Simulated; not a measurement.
# Bi2O2Cl2, r2SCAN: a self-consistent calculation at fixed positions

Program: an electronic-structure code (development build), plane waves with its own PAW datasets. The cell is a known structure type with other elements put in, at an estimated volume. It was generated, and needn't be a real material.

## Input

Lengths are in Å, energies in eV and positions fractional. Keys for the starting density, mixing and convergence are left out.

```yaml
crystal:
  lattice:
    - [3.64788, 0.0, 0.0]
    - [0.0, 3.64788, 0.0]
    - [0.0, 0.0, 8.356711]
  atoms:
    - { symbol: Bi, position: [0.0, 0.5, 0.132] }
    - { symbol: Bi, position: [0.5, 0.0, 0.868] }
    - { symbol: O, position: [0.0, 0.0, 0.0] }
    - { symbol: O, position: [0.5, 0.5, 0.0] }
    - { symbol: Cl, position: [0.0, 0.5, 0.668] }
    - { symbol: Cl, position: [0.5, 0.0, 0.332] }
kpoints:
  mp_grid: { grid: [5, 5, 2], shift: [0.5, 0.5, 0.5] }
magnetization:
  spin_polarized: false
scf:
  occupations: { method: fermi_dirac, width: 0.0991 }
  lower_state_search: "off"
hamiltonian:
  pseudopotentials: { kind: paw }
  xc: r2scan
basis:
  ecutwfc: 500
```

## Result

- Free energy: -28127.5486 eV per cell, -4687.9248 eV per atom (its zero depends on the PAW datasets)
- Energy extrapolated to zero smearing: -28127.5486 eV per cell
- Valence electrons: 56
- k-points at the start of the run: 6
- Spin: not polarised

Electrons near each atom are the smooth valence density's integral over a sphere (radii in Å: Bi 1.40, O 0.95, Cl 1.28). The spheres may overlap, only waves up to 11 Å⁻¹ are summed, and the values aren't ionic charges.

| Atom | Electrons |
|---|---|
| Bi 1 | 12.96 |
| Bi 2 | 12.96 |
| O 3 | 5.94 |
| O 4 | 5.94 |
| Cl 5 | 6.21 |
| Cl 6 | 6.21 |

Long-wave Fourier components of the smooth valence density, as its integral over the cell times exp(-iG·r), in electrons:

| h k l | d, Å | Re | Im |
|---|---|---|---|
| 0 0 1 | 8.357 | 23.3 | 0.00 |
| 0 0 2 | 4.178 | 3.35 | 0.00 |
| 0 1 1 | 3.343 | 0.00 | 5.77 |
| 0 1 -1 | 3.343 | 0.00 | -5.77 |
| 1 0 1 | 3.343 | 0.00 | -5.77 |
| 1 0 -1 | 3.343 | 0.00 | 5.77 |
| 0 0 3 | 2.786 | 3.24 | 0.00 |
| 0 1 2 | 2.748 | 0.00 | 19.5 |
| 0 1 -2 | 2.748 | 0.00 | -19.5 |
| 1 0 2 | 2.748 | 0.00 | -19.5 |
| 1 0 -2 | 2.748 | 0.00 | 19.5 |
| 1 1 0 | 2.579 | -10.5 | 0.00 |
| 1 -1 0 | 2.579 | -10.5 | 0.00 |
| 1 1 1 | 2.465 | 1.83 | 0.00 |

This state isn't known to be the ground state.
